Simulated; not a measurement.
# K2Mn2O6, PBE +U: a self-consistent calculation at fixed positions

Program: an electronic-structure code (development build), plane waves with its own PAW datasets. The cell is a known structure type with other elements put in, at an estimated volume. It was generated, and needn't be a real material.

## Input

Lengths are in Å, energies in eV and positions fractional. Keys for the starting density, mixing and convergence are left out.

```yaml
crystal:
  lattice:
    - [2.88356633, 4.99448153, 0.0]
    - [-2.88356633, 4.99448153, 0.0]
    - [0.0, -3.32965104, 4.78683865]
  atoms:
    - { symbol: K, position: [0.0, 0.0, 0.0] }
    - { symbol: K, position: [0.5, 0.5, 0.5] }
    - { symbol: Mn, position: [0.22182, 0.22182, 0.66546], spin: 4.5 }
    - { symbol: Mn, position: [0.72182, 0.72182, 0.16546], spin: 4.5 }
    - { symbol: O, position: [0.40214, 0.52234, 0.86092] }
    - { symbol: O, position: [0.93644, 0.40214, 0.86092] }
    - { symbol: O, position: [0.52234, 0.93644, 0.86092] }
    - { symbol: O, position: [0.43644, 0.02234, 0.36092] }
    - { symbol: O, position: [0.02234, 0.90214, 0.36092] }
    - { symbol: O, position: [0.90214, 0.43644, 0.36092] }
kpoints:
  mp_grid: { grid: [4, 4, 4], shift: [0.0, 0.0, 0.5] }
magnetization:
  spin_polarized: true
scf:
  occupations: { method: fermi_dirac, width: 0.0489 }
hamiltonian:
  pseudopotentials: { kind: paw }
  xc: pbe
  hubbard:
    projectors: all-electron-ortho-atomic
    sites:
      - { species: Mn, l: d, u_eff: 5.78 }
      - { species: O, l: p, u_eff: 0.0 }
    v: [{ species: [Mn, O], l: [d, p], v: 1.15, r_cut: 2.418 }]
basis:
  ecutwfc: 420
```

## Result

- Free energy: -14268.2468 eV per cell, -1426.8247 eV per atom (its zero depends on the PAW datasets)
- Energy extrapolated to zero smearing: -14268.2125 eV per cell
- Valence electrons: 84
- k-points at the start of the run: 10
- Spin: collinear
- Total spin moment of the cell: about 4.0 μB

Electrons near each atom are the smooth valence density's integral over a sphere (radii in Å: K 1.40, Mn 1.40, O 0.95). The spheres may overlap, only waves up to 11 Å⁻¹ are summed, and the values aren't ionic charges. The spin moments are the program's own, from other spheres that don't overlap.

| Atom | Electrons | Spin moment, μB |
|---|---|---|
| K 1 | 8.05 | -0.01 |
| K 2 | 8.05 | -0.01 |
| Mn 3 | 14.35 | 3.47 |
| Mn 4 | 14.35 | 3.47 |
| O 5 | 5.48 | -0.60 |
| O 6 | 5.48 | -0.60 |
| O 7 | 5.48 | -0.60 |
| O 8 | 5.48 | -0.60 |
| O 9 | 5.48 | -0.60 |
| O 10 | 5.48 | -0.60 |

Long-wave Fourier components of the smooth valence density, as its integral over the cell times exp(-iG·r), in electrons:

| h k l | d, Å | Re | Im |
|---|---|---|---|
| 1 0 -1 | 4.100 | -15.5 | 14.8 |
| 1 1 0 | 4.100 | -15.5 | -14.8 |
| 0 1 -1 | 4.100 | -15.5 | 14.8 |
| 0 1 1 | 2.915 | 20.5 | 6.80 |
| 1 0 1 | 2.915 | 20.5 | 6.80 |
| 1 1 -2 | 2.915 | 20.5 | -6.80 |
| 2 1 -1 | 2.884 | 20.0 | 0.00 |
| 1 2 -1 | 2.884 | 20.0 | 0.00 |
| 1 -1 0 | 2.884 | 20.0 | 0.00 |
| 2 1 0 | 2.470 | 8.19 | -6.92 |
| 1 -1 1 | 2.470 | -8.19 | 6.92 |
| 1 -1 -1 | 2.470 | 8.19 | 6.92 |
| 2 1 -2 | 2.470 | -8.19 | -6.92 |
| 1 2 0 | 2.470 | -8.19 | 6.92 |

This state isn't known to be the ground state.
